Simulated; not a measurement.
# AuF4, revPBE: a self-consistent calculation at fixed positions

Program: an electronic-structure code (development build), plane waves with its own PAW datasets. The system is an isolated atom, molecule or cluster in a periodic box.

## Input

Lengths are in Å, energies in eV and positions fractional. Keys for the starting density, mixing and convergence are left out.

```yaml
crystal:
  lattice:
    - [13.623804, 0.0, 0.0]
    - [0.0, 13.623804, 0.0]
    - [0.0, 0.0, 13.623804]
  atoms:
    - { symbol: Au, position: [0.5, 0.5, 0.5] }
    - { symbol: F, position: [0.638753986, 0.5, 0.5] }
    - { symbol: F, position: [0.5, 0.638753986, 0.5] }
    - { symbol: F, position: [0.361246014, 0.5, 0.5] }
    - { symbol: F, position: [0.5, 0.361246014, 0.5] }
kpoints:
  mp_grid: { grid: [1, 1, 1], shift: [0.0, 0.0, 0.0] }
magnetization:
  spin_polarized: false
scf:
  occupations: { method: fermi_dirac }
  lower_state_search: "off"
hamiltonian:
  pseudopotentials: { kind: paw }
  xc: revpbe
total_charge: 1
basis:
  ecutwfc: 420
```

## Result

- Free energy: -16381.8500 eV per cell, -3276.3700 eV per atom (its zero depends on the PAW datasets)
- Energy extrapolated to zero smearing: -16381.6718 eV per cell
- Valence electrons: 46
- k-points at the start of the run: 1
- Spin: not polarised

Electrons near each atom are the smooth valence density's integral over a sphere (radii in Å: Au 1.40, F 0.96). The spheres may overlap, only waves up to 11 Å⁻¹ are summed, and the values aren't ionic charges.

| Atom | Electrons |
|---|---|
| Au 1 | 18.25 |
| F 2 | 6.53 |
| F 3 | 6.53 |
| F 4 | 6.53 |
| F 5 | 6.53 |

Long-wave Fourier components of the smooth valence density, as its integral over the cell times exp(-iG·r), in electrons:

| h k l | d, Å | Re | Im |
|---|---|---|---|
| 0 0 1 | 13.624 | -45.2 | 0.00 |
| 0 1 0 | 13.624 | -40.3 | 0.00 |
| 1 0 0 | 13.624 | -40.3 | 0.00 |
| 0 1 1 | 9.633 | 39.5 | 0.00 |
| 0 1 -1 | 9.633 | 39.5 | 0.00 |
| 1 0 1 | 9.633 | 39.5 | 0.00 |
| 1 0 -1 | 9.633 | 39.5 | 0.00 |
| 1 1 0 | 9.633 | 34.7 | 0.00 |
| 1 -1 0 | 9.633 | 34.7 | 0.00 |
| 1 1 1 | 7.866 | -34.1 | 0.00 |
| 1 1 -1 | 7.866 | -34.1 | 0.00 |
| 1 -1 1 | 7.866 | -34.1 | 0.00 |
| 1 -1 -1 | 7.866 | -34.1 | 0.00 |
| 0 0 2 | 6.812 | 42.8 | 0.00 |

This state isn't known to be the ground state.
